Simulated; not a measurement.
# Pt4La2, r2SCAN: a self-consistent calculation at fixed positions

Program: an electronic-structure code (development build), plane waves with its own PAW datasets. The cell is a known structure type with other elements put in, at an estimated volume. It was generated, and needn't be a real material.

## Input

Lengths are in Å, energies in eV and positions fractional. Keys for the starting density, mixing and convergence are left out.

```yaml
crystal:
  lattice:
    - [0.0, 3.842391, 3.842391]
    - [3.842391, 0.0, 3.842391]
    - [3.842391, 3.842391, 0.0]
  atoms:
    - { symbol: Pt, position: [0.625, 0.625, 0.625] }
    - { symbol: Pt, position: [0.125, 0.625, 0.625] }
    - { symbol: Pt, position: [0.625, 0.625, 0.125] }
    - { symbol: Pt, position: [0.625, 0.125, 0.625] }
    - { symbol: La, position: [0.0, 0.0, 0.0] }
    - { symbol: La, position: [0.25, 0.25, 0.25] }
kpoints:
  mp_grid: { grid: [4, 4, 4], shift: [0.0, 0.0, 0.0] }
magnetization:
  spin_polarized: false
scf:
  occupations: { method: fermi_dirac }
  lower_state_search: "off"
hamiltonian:
  pseudopotentials: { kind: paw }
  xc: r2scan
basis:
  ecutwfc: 500
```

## Result

- Free energy: -62683.2917 eV per cell, -10447.2153 eV per atom (its zero depends on the PAW datasets)
- Energy extrapolated to zero smearing: -62683.2326 eV per cell
- Valence electrons: 94
- k-points at the start of the run: 8
- Spin: not polarised

Electrons near each atom are the smooth valence density's integral over a sphere (radii in Å: Pt 1.40, La 1.40). The spheres may overlap, only waves up to 11 Å⁻¹ are summed, and the values aren't ionic charges.

| Atom | Electrons |
|---|---|
| Pt 1 | 17.20 |
| Pt 2 | 17.20 |
| Pt 3 | 17.20 |
| Pt 4 | 17.20 |
| La 5 | 8.34 |
| La 6 | 8.34 |

Long-wave Fourier components of the smooth valence density, as its integral over the cell times exp(-iG·r), in electrons:

| h k l | d, Å | Re | Im |
|---|---|---|---|
| 0 1 0 | 4.437 | -13.4 | 13.4 |
| 1 0 0 | 4.437 | -13.4 | 13.4 |
| 0 0 1 | 4.437 | -13.4 | 13.4 |
| 1 1 1 | 4.437 | -13.4 | -13.4 |
| 1 2 1 | 2.717 | 6.44 | 0.00 |
| 2 1 1 | 2.717 | 6.44 | 0.00 |
| 0 1 -1 | 2.717 | 6.44 | 0.00 |
| 1 0 -1 | 2.717 | 6.44 | 0.00 |
| 1 -1 0 | 2.717 | 6.44 | 0.00 |
| 1 1 2 | 2.717 | 6.44 | 0.00 |
| 1 2 0 | 2.317 | 13.7 | 13.7 |
| 2 1 0 | 2.317 | 13.7 | 13.7 |
| 0 2 1 | 2.317 | 13.7 | 13.7 |
| 1 1 -1 | 2.317 | 13.7 | -13.7 |

This state isn't known to be the ground state.
